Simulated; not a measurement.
# Mo2Cl8, a composed functional: a self-consistent calculation at fixed positions

Program: an electronic-structure code (development build), plane waves with its own PAW datasets. The cell is a known structure type with other elements put in, then strained and with its atoms displaced. It was generated, and needn't be a real material.

## Input

Lengths are in Å, energies in eV and positions fractional. Keys for the starting density, mixing and convergence are left out.

```yaml
crystal:
  lattice:
    - [0.23734, 6.781564, 0.180131]
    - [3.809815, -3.137136, 4.463826]
    - [4.189896, 3.421725, -4.286232]
  atoms:
    - { symbol: Mo, position: [0.232246, 0.003357, 0.982443] }
    - { symbol: Mo, position: [0.770575, 0.993543, 0.997855] }
    - { symbol: Cl, position: [0.232625, 0.262333, 0.809313] }
    - { symbol: Cl, position: [0.783573, 0.740228, 0.167367] }
    - { symbol: Cl, position: [0.30438, 0.750721, 0.683155] }
    - { symbol: Cl, position: [0.244423, 0.252345, 0.299995] }
    - { symbol: Cl, position: [0.697907, 0.265409, 0.317177] }
    - { symbol: Cl, position: [0.759127, 0.749244, 0.695597] }
    - { symbol: Cl, position: [0.690687, 0.22226, 0.833363] }
    - { symbol: Cl, position: [0.302868, 0.778053, 0.170718] }
kpoints:
  mp_grid: { grid: [3, 3, 3], shift: [0.0, 0.0, 0.0] }
magnetization:
  spin_polarized: false
scf:
  occupations: { method: tetrahedron }
  lower_state_search: "off"
hamiltonian:
  pseudopotentials: { kind: paw }
  xc: { exchange: r2scan, correlation: pbe }
basis:
  ecutwfc: 500
```

## Result

- Free energy: -18612.2237 eV per cell, -1861.2224 eV per atom (its zero depends on the PAW datasets)
- Valence electrons: 84
- k-points at the start of the run: 14
- Spin: not polarised

Electrons near each atom are the smooth valence density's integral over a sphere (radii in Å: Mo 1.40, Cl 1.28). The spheres may overlap, only waves up to 11 Å⁻¹ are summed, and the values aren't ionic charges.

| Atom | Electrons |
|---|---|
| Mo 1 | 12.47 |
| Mo 2 | 12.42 |
| Cl 3 | 6.22 |
| Cl 4 | 6.23 |
| Cl 5 | 6.28 |
| Cl 6 | 6.23 |
| Cl 7 | 6.21 |
| Cl 8 | 6.28 |
| Cl 9 | 6.24 |
| Cl 10 | 6.21 |

Long-wave Fourier components of the smooth valence density, as the integral over the cell of the density times exp(-iG·r), in electrons:

| h k l | d, Å | Re | Im |
|---|---|---|---|
| 0 1 0 | 5.961 | 23.8 | 0.18 |
| 0 0 1 | 5.941 | 25.2 | 1.59 |
| 1 0 0 | 5.525 | -2.57 | -0.18 |
| 1 0 1 | 5.351 | 3.69 | 0.22 |
| 1 -1 1 | 5.263 | 0.65 | 0.27 |
| 1 -1 0 | 4.990 | 3.81 | -1.25 |
| 0 1 -1 | 4.461 | 22.3 | -1.02 |
| 0 1 1 | 3.993 | 18.3 | 2.22 |
| 1 1 0 | 3.500 | 0.16 | 0.31 |
| 1 0 -1 | 3.385 | 1.54 | 0.72 |
| 2 -1 1 | 3.381 | -15.2 | -0.74 |
| 1 -1 2 | 3.357 | 3.81 | -0.06 |
| 1 1 1 | 3.333 | 0.69 | 0.16 |
| 1 -2 1 | 3.269 | 2.72 | -0.74 |

This state isn't known to be the ground state.
